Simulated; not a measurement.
# K2Se4Nb2, r2SCAN: a self-consistent calculation at fixed positions

Program: an electronic-structure code (development build), plane waves with its own PAW datasets. The cell is strained, with displaced atoms. It was generated, and needn't be a real material.

## Input

Lengths are in Å, energies in eV and positions fractional. Keys for the starting density, mixing and convergence are left out.

```yaml
crystal:
  lattice:
    - [3.50857, 0.066271, 0.003233]
    - [-1.696892, 2.973213, -0.006067]
    - [0.015829, -0.025161, 17.110446]
  atoms:
    - { symbol: K, position: [0.936053, 0.957549, 0.000349] }
    - { symbol: K, position: [0.973576, 0.006295, 0.507095] }
    - { symbol: Se, position: [0.353354, 0.686508, 0.143141] }
    - { symbol: Se, position: [0.682857, 0.315669, 0.647441] }
    - { symbol: Se, position: [0.408531, 0.801564, 0.329628] }
    - { symbol: Se, position: [0.695199, 0.316743, 0.837858] }
    - { symbol: Nb, position: [0.957071, 0.990608, 0.236179] }
    - { symbol: Nb, position: [0.967923, 0.948438, 0.746793] }
kpoints:
  mp_grid: { grid: [6, 6, 1], shift: [0.0, 0.0, 0.5] }
magnetization:
  spin_polarized: false
scf:
  occupations: { method: fermi_dirac }
  lower_state_search: "off"
hamiltonian:
  pseudopotentials: { kind: paw }
  xc: r2scan
basis:
  ecutwfc: 500
```

## Result

- Free energy: -34132.2443 eV per cell, -4266.5305 eV per atom (its zero depends on the PAW datasets)
- Energy extrapolated to zero smearing: -34132.2382 eV per cell
- Valence electrons: 108
- k-points at the start of the run: 20
- Spin: not polarised

Electrons near each atom are the smooth valence density's integral over a sphere (radii in Å: K 1.40, Se 1.40, Nb 1.40). The spheres may overlap, only waves up to 11 Å⁻¹ are summed, and the values aren't ionic charges.

| Atom | Electrons |
|---|---|
| K 1 | 7.89 |
| K 2 | 7.89 |
| Se 3 | 15.36 |
| Se 4 | 15.29 |
| Se 5 | 15.33 |
| Se 6 | 15.34 |
| Nb 7 | 11.54 |
| Nb 8 | 11.45 |

Long-wave Fourier components of the smooth valence density, as its integral over the cell times exp(-iG·r), in electrons:

| h k l | d, Å | Re | Im |
|---|---|---|---|
| 0 0 1 | 17.110 | 1.90 | 0.26 |
| 0 0 2 | 8.555 | -30.1 | -6.33 |
| 0 0 3 | 5.704 | -1.51 | 1.72 |
| 0 0 4 | 4.278 | -5.95 | -7.07 |
| 0 0 5 | 3.422 | -1.60 | 0.12 |
| 1 0 0 | 3.080 | -0.98 | 11.8 |
| 1 0 1 | 3.031 | -27.4 | 5.02 |
| 1 0 -1 | 3.031 | 29.7 | -8.84 |
| 0 1 0 | 3.005 | 13.5 | 4.13 |
| 1 -1 0 | 2.980 | -6.01 | 2.92 |
| 0 1 -1 | 2.961 | -35.2 | 10.7 |
| 0 1 1 | 2.958 | 27.8 | -3.52 |
| 1 -1 1 | 2.937 | 29.5 | 2.79 |
| 1 -1 -1 | 2.934 | -26.6 | 3.79 |

This state isn't known to be the ground state.
